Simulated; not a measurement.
# K2Fe2As2, a composed functional: a self-consistent calculation at fixed positions

Program: an electronic-structure code (development build), plane waves with its own PAW datasets. The cell is a known structure type with other elements put in, at an estimated volume. It was generated, and needn't be a real material.

## Input

Lengths are in Å, energies in eV and positions fractional. Keys for the starting density, mixing and convergence are left out.

```yaml
crystal:
  lattice:
    - [3.88996159, 0.0, 0.0]
    - [-1.9449808, 3.36880868, 0.0]
    - [0.0, 0.0, 12.15352177]
  atoms:
    - { symbol: K, position: [0.3333, 0.6667, 0.0] }
    - { symbol: K, position: [0.6666, 0.3333, 0.5] }
    - { symbol: Fe, position: [0.0, 0.0, 0.2823], spin: 4.0 }
    - { symbol: Fe, position: [0.0, 0.0, 0.7823], spin: -4.0 }
    - { symbol: As, position: [0.3333, 0.6667, 0.6795] }
    - { symbol: As, position: [0.6666, 0.3333, 0.1795] }
kpoints:
  mp_grid: { grid: [3, 3, 1], shift: [0, 0, 0] }
magnetization:
  spin_polarized: true
scf:
  occupations: { method: fermi_dirac }
hamiltonian:
  pseudopotentials: { kind: paw }
  xc:
    exchange: pbe
    correlation: pbe
    exx: { coeff: 0.443, omega: 0.221 }
basis:
  ecutwfc: 420
```

## Result

The hybrid ran on the mesh above. Its free energy and density were then corrected to a 5×5×2 mesh, by adding the change that a PBE run showed between the two meshes.

- Free energy: -21751.6081 eV per cell, -3625.2680 eV per atom (its zero depends on the PAW datasets)
- Valence electrons: 80
- k-points at the start of the run: 5
- Spin: collinear
- Total spin moment of the cell: about -0.2 μB

Electrons near each atom are the smooth valence density's integral over a sphere (radii in Å: K 1.40, Fe 1.40, As 1.40). The spheres may overlap, only waves up to 11 Å⁻¹ are summed, and the values aren't ionic charges. The spin moments are the program's own, from other spheres that don't overlap.

| Atom | Electrons | Spin moment, μB |
|---|---|---|
| K 1 | 7.90 | -0.01 |
| K 2 | 7.90 | -0.01 |
| Fe 3 | 14.97 | 3.63 |
| Fe 4 | 14.97 | -3.64 |
| As 5 | 14.18 | 0.07 |
| As 6 | 14.17 | -0.08 |

Long-wave Fourier components of the smooth valence density, as its integral over the cell times exp(-iG·r), in electrons:

| h k l | d, Å | Re | Im |
|---|---|---|---|
| 0 0 2 | 6.077 | -29.0 | -9.91 |
| 0 1 0 | 3.369 | 7.46 | 0.00 |
| 1 -1 0 | 3.369 | 7.44 | 0.00 |
| 1 0 0 | 3.369 | 7.44 | -0.01 |
| 0 1 1 | 3.246 | -16.7 | 1.50 |
| 0 1 -1 | 3.246 | 16.7 | 1.50 |
| 1 -1 1 | 3.246 | -16.7 | 1.50 |
| 1 -1 -1 | 3.246 | 16.7 | 1.51 |
| 1 0 1 | 3.246 | 16.7 | -1.50 |
| 1 0 -1 | 3.246 | -16.7 | -1.51 |
| 0 0 4 | 3.038 | 21.8 | 3.51 |
| 0 1 2 | 2.946 | -19.2 | 16.4 |
| 0 1 -2 | 2.946 | -19.2 | -16.4 |
| 1 -1 2 | 2.946 | -19.2 | 16.4 |

This state isn't known to be the ground state.
